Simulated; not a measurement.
# Ag, PBE with spin-orbit coupling: a self-consistent calculation at fixed positions

Program: an electronic-structure code (development build), plane waves with its own PAW datasets. The cell matches entry 9013048 of the Crystallography Open Database, at 1.047 times its volume per atom.

## Input

Lengths are in Å, energies in eV and positions fractional. Keys for the starting density, mixing and convergence are left out.

```yaml
crystal:
  lattice:
    - [0.0, 2.09469498, 2.09469498]
    - [2.09469498, 0.0, 2.09469498]
    - [2.09469498, 2.09469498, 0.0]
  atoms:
    - { symbol: Ag, position: [0.0, 0.0, 0.0] }
kpoints:
  mp_grid: { grid: [7, 7, 7], shift: [0.0, 0.0, 0.0] }
magnetization:
  noncollinear: true
  spin_orbit: true
scf:
  occupations: { method: fermi_dirac }
hamiltonian:
  pseudopotentials: { kind: paw_fr }
  xc: pbe
basis:
  ecutwfc: 420
```

## Result

- Free energy: -7592.9496 eV per cell, -7592.9496 eV per atom (its zero depends on the PAW datasets)
- Energy extrapolated to zero smearing: -7592.9478 eV per cell
- Valence electrons: 19
- k-points at the start of the run: 20
- Spin: spinor wavefunctions, with every site's spin moment under 0.01 μB

Electrons near each atom are the smooth valence density's integral over a sphere (radii in Å: Ag 1.40). The spheres may overlap, only waves up to 11 Å⁻¹ are summed, and the values aren't ionic charges.

| Atom | Electrons |
|---|---|
| Ag 1 | 18.02 |

Long-wave Fourier components of the smooth valence density, as its integral over the cell times exp(-iG·r), in electrons:

| h k l | d, Å | Re | Im |
|---|---|---|---|
| 0 0 1 | 2.419 | 10.5 | 0.00 |
| 0 1 0 | 2.419 | 10.5 | 0.00 |
| 1 0 0 | 2.419 | 10.5 | 0.00 |
| 1 1 1 | 2.419 | 10.5 | 0.00 |
| 0 1 1 | 2.095 | 8.89 | 0.00 |
| 1 0 1 | 2.095 | 8.89 | 0.00 |
| 1 1 0 | 2.095 | 8.89 | 0.00 |
| 0 1 -1 | 1.481 | 4.91 | 0.00 |
| 1 0 -1 | 1.481 | 4.91 | 0.00 |
| 1 1 2 | 1.481 | 4.91 | 0.00 |
| 1 2 1 | 1.481 | 4.91 | 0.00 |
| 1 -1 0 | 1.481 | 4.91 | 0.00 |
| 2 1 1 | 1.481 | 4.91 | 0.00 |
| 0 1 2 | 1.263 | 3.19 | 0.00 |

This state isn't known to be the ground state.
